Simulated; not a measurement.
# Ca2CrO3, HSE06: a self-consistent calculation at fixed positions

Program: an electronic-structure code (development build), plane waves with its own PAW datasets. The cell is a known structure type with other elements put in, at an estimated volume. It was generated, and needn't be a real material.

## Input

Lengths are in Å, energies in eV and positions fractional. Keys for the starting density, mixing and convergence are left out.

```yaml
crystal:
  lattice:
    - [0.0, 0.0, 3.29130411]
    - [0.0, -3.81645797, 0.0]
    - [6.18015767, 1.90822848, -1.64565155]
  atoms:
    - { symbol: Ca, position: [0.65, 0.15, 0.3] }
    - { symbol: Ca, position: [0.35, 0.85, 0.7] }
    - { symbol: Cr, position: [0.0, 0.5, 0.0], spin: 3.0 }
    - { symbol: O, position: [0.84, 0.34, 0.68] }
    - { symbol: O, position: [0.16, 0.66, 0.32] }
    - { symbol: O, position: [0.0, 0.0, 0.0] }
kpoints:
  mp_grid: { grid: [6, 5, 3], shift: [0, 0, 0] }
magnetization:
  spin_polarized: true
scf:
  occupations: { method: fermi_dirac }
hamiltonian:
  pseudopotentials: { kind: paw }
  xc: hse06
basis:
  ecutwfc: 420
```

## Result

- Free energy: -8721.5005 eV per cell, -1453.5834 eV per atom (its zero depends on the PAW datasets)
- Energy extrapolated to zero smearing: -8721.5002 eV per cell
- Valence electrons: 52
- k-points at the start of the run: 46
- Spin: collinear
- Total spin moment of the cell: about 4.0 μB

Electrons near each atom are the smooth valence density's integral over a sphere (radii in Å: Ca 1.40, Cr 1.40, O 0.95). The spheres may overlap, only waves up to 11 Å⁻¹ are summed, and the values aren't ionic charges. The spin moments are the program's own, from other spheres that don't overlap.

| Atom | Electrons | Spin moment, μB |
|---|---|---|
| Ca 1 | 8.54 | 0.01 |
| Ca 2 | 8.54 | 0.01 |
| Cr 3 | 14.07 | 2.78 |
| O 4 | 5.72 | 0.02 |
| O 5 | 5.72 | 0.02 |
| O 6 | 5.83 | 0.05 |

Long-wave Fourier components of the smooth valence density, as its integral over the cell times exp(-iG·r), in electrons:

| h k l | d, Å | Re | Im |
|---|---|---|---|
| 0 0 1 | 6.180 | 8.08 | 0.00 |
| 0 1 0 | 3.647 | -3.15 | 0.00 |
| 0 1 -1 | 3.647 | -3.15 | 0.00 |
| 1 0 0 | 3.180 | 12.6 | 0.00 |
| 1 0 -1 | 3.180 | 12.6 | 0.00 |
| 0 0 2 | 3.090 | -1.17 | 0.00 |
| 0 1 1 | 2.800 | -5.96 | 0.00 |
| 0 1 -2 | 2.800 | -5.96 | 0.00 |
| 1 0 1 | 2.571 | 13.8 | 0.00 |
| 1 0 -2 | 2.571 | 13.8 | 0.00 |
| 1 1 -1 | 2.493 | -21.7 | 0.00 |
| 1 -1 0 | 2.493 | -21.7 | 0.00 |
| 1 1 0 | 2.312 | 1.77 | 0.00 |
| 1 1 -2 | 2.312 | 1.77 | 0.00 |

This state isn't known to be the ground state. A hybrid can settle in a wrong state on a partly filled d or f shell, so these values are doubtful.
